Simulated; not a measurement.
# Sb4Ag2Dy2, PBE: a self-consistent calculation at fixed positions

Program: an electronic-structure code (development build), plane waves with its own PAW datasets. The cell is a known structure type with other elements put in, then strained and with its atoms displaced. It was generated, and needn't be a real material.

## Input

Lengths are in Å, energies in eV and positions fractional. Keys for the starting density, mixing and convergence are left out.

```yaml
crystal:
  lattice:
    - [4.156059, 0.062929, -0.043728]
    - [0.062929, 4.202133, -0.027357]
    - [-0.107435, -0.067212, 10.164825]
  atoms:
    - { symbol: Sb, position: [0.789336, 0.236173, 0.990487] }
    - { symbol: Sb, position: [0.215427, 0.728418, 0.006507] }
    - { symbol: Ag, position: [0.772712, 0.261466, 0.52197] }
    - { symbol: Ag, position: [0.271157, 0.724721, 0.495102] }
    - { symbol: Sb, position: [0.273458, 0.195558, 0.676609] }
    - { symbol: Sb, position: [0.688636, 0.745702, 0.305818] }
    - { symbol: Dy, position: [0.246207, 0.212232, 0.236955] }
    - { symbol: Dy, position: [0.756215, 0.755892, 0.754143] }
kpoints:
  mp_grid: { grid: [4, 4, 2], shift: [0.0, 0.5, 0.5] }
magnetization:
  spin_polarized: false
scf:
  occupations: { method: fermi_dirac }
  lower_state_search: "off"
hamiltonian:
  pseudopotentials: { kind: paw }
  xc: pbe
basis:
  ecutwfc: 420
```

## Result

- Free energy: -62325.8129 eV per cell, -7790.7266 eV per atom (its zero depends on the PAW datasets)
- Energy extrapolated to zero smearing: -62325.0779 eV per cell
- Valence electrons: 138
- k-points at the start of the run: 16
- Spin: not polarised

Electrons near each atom are the smooth valence density's integral over a sphere (radii in Å: Sb 1.40, Ag 1.40, Dy 1.40). The spheres may overlap, only waves up to 11 Å⁻¹ are summed, and the values aren't ionic charges.

| Atom | Electrons |
|---|---|
| Sb 1 | 13.25 |
| Sb 2 | 13.26 |
| Ag 3 | 18.25 |
| Ag 4 | 18.24 |
| Sb 5 | 13.41 |
| Sb 6 | 13.30 |
| Dy 7 | 18.04 |
| Dy 8 | 18.03 |

Long-wave Fourier components of the smooth valence density, as its integral over the cell times exp(-iG·r), in electrons:

| h k l | d, Å | Re | Im |
|---|---|---|---|
| 0 0 1 | 10.162 | -17.1 | 1.65 |
| 0 0 2 | 5.081 | 6.37 | -6.68 |
| 0 1 0 | 4.200 | 3.64 | 0.85 |
| 1 0 0 | 4.154 | 0.36 | -0.80 |
| 0 1 -1 | 3.899 | 8.21 | -0.65 |
| 1 0 -1 | 3.873 | 21.1 | -2.48 |
| 0 1 1 | 3.865 | -4.87 | 0.57 |
| 1 0 1 | 3.817 | -7.30 | 3.51 |
| 0 0 3 | 3.388 | 6.73 | 7.47 |
| 0 1 -2 | 3.258 | 9.79 | 0.83 |
| 1 0 -2 | 3.249 | 20.6 | -0.06 |
| 0 1 2 | 3.218 | -27.3 | -4.85 |
| 1 0 2 | 3.184 | -6.21 | -3.48 |
| 1 1 0 | 2.999 | 0.43 | -8.30 |

This state isn't known to be the ground state.
